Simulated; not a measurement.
# Be4Sb2, PBEsol: a self-consistent calculation at fixed positions

Program: an electronic-structure code (development build), plane waves with its own PAW datasets. The cell is a known structure type with other elements put in, at an estimated volume. It was generated, and needn't be a real material.

## Input

Lengths are in Å, energies in eV and positions fractional. Keys for the starting density, mixing and convergence are left out.

```yaml
crystal:
  lattice:
    - [3.707206, 0.0, 0.0]
    - [0.0, 3.707206, 0.0]
    - [0.0, 0.0, 5.656461]
  atoms:
    - { symbol: Be, position: [0.0, 0.0, 0.0] }
    - { symbol: Be, position: [0.5, 0.5, 0.0] }
    - { symbol: Be, position: [0.0, 0.5, 0.27] }
    - { symbol: Be, position: [0.5, 0.0, 0.73] }
    - { symbol: Sb, position: [0.0, 0.5, 0.7] }
    - { symbol: Sb, position: [0.5, 0.0, 0.3] }
kpoints:
  mp_grid: { grid: [5, 5, 3], shift: [0.5, 0.5, 0.0] }
magnetization:
  spin_polarized: false
scf:
  occupations: { method: fermi_dirac, width: 0.0317 }
  lower_state_search: "off"
hamiltonian:
  pseudopotentials: { kind: paw }
  xc: pbesol
basis:
  ecutwfc: 420
```

## Result

- Free energy: -13174.4122 eV per cell, -2195.7354 eV per atom (its zero depends on the PAW datasets)
- Energy extrapolated to zero smearing: -13174.4054 eV per cell
- Valence electrons: 38
- k-points at the start of the run: 12
- Spin: not polarised

Electrons near each atom are the smooth valence density's integral over a sphere (radii in Å: Be 1.31, Sb 1.40). The spheres may overlap, only waves up to 11 Å⁻¹ are summed, and the values aren't ionic charges.

| Atom | Electrons |
|---|---|
| Be 1 | 2.10 |
| Be 2 | 2.10 |
| Be 3 | 2.07 |
| Be 4 | 2.07 |
| Sb 5 | 13.42 |
| Sb 6 | 13.42 |

Long-wave Fourier components of the smooth valence density, as its integral over the cell times exp(-iG·r), in electrons:

| h k l | d, Å | Re | Im |
|---|---|---|---|
| 0 0 1 | 5.657 | -5.31 | 0.00 |
| 0 1 1 | 3.101 | 0.00 | -16.1 |
| 0 1 -1 | 3.101 | 0.00 | 16.1 |
| 1 0 1 | 3.101 | 0.00 | 16.1 |
| 1 0 -1 | 3.101 | 0.00 | -16.1 |
| 0 0 2 | 2.828 | -13.7 | 0.00 |
| 1 1 0 | 2.621 | -15.8 | 0.00 |
| 1 -1 0 | 2.621 | -15.8 | 0.00 |
| 1 1 1 | 2.378 | 4.92 | 0.00 |
| 1 1 -1 | 2.378 | 4.92 | 0.00 |
| 1 -1 1 | 2.378 | 4.92 | 0.00 |
| 1 -1 -1 | 2.378 | 4.92 | 0.00 |
| 0 1 2 | 2.249 | 0.00 | 7.85 |
| 0 1 -2 | 2.249 | 0.00 | -7.85 |

This state isn't known to be the ground state.
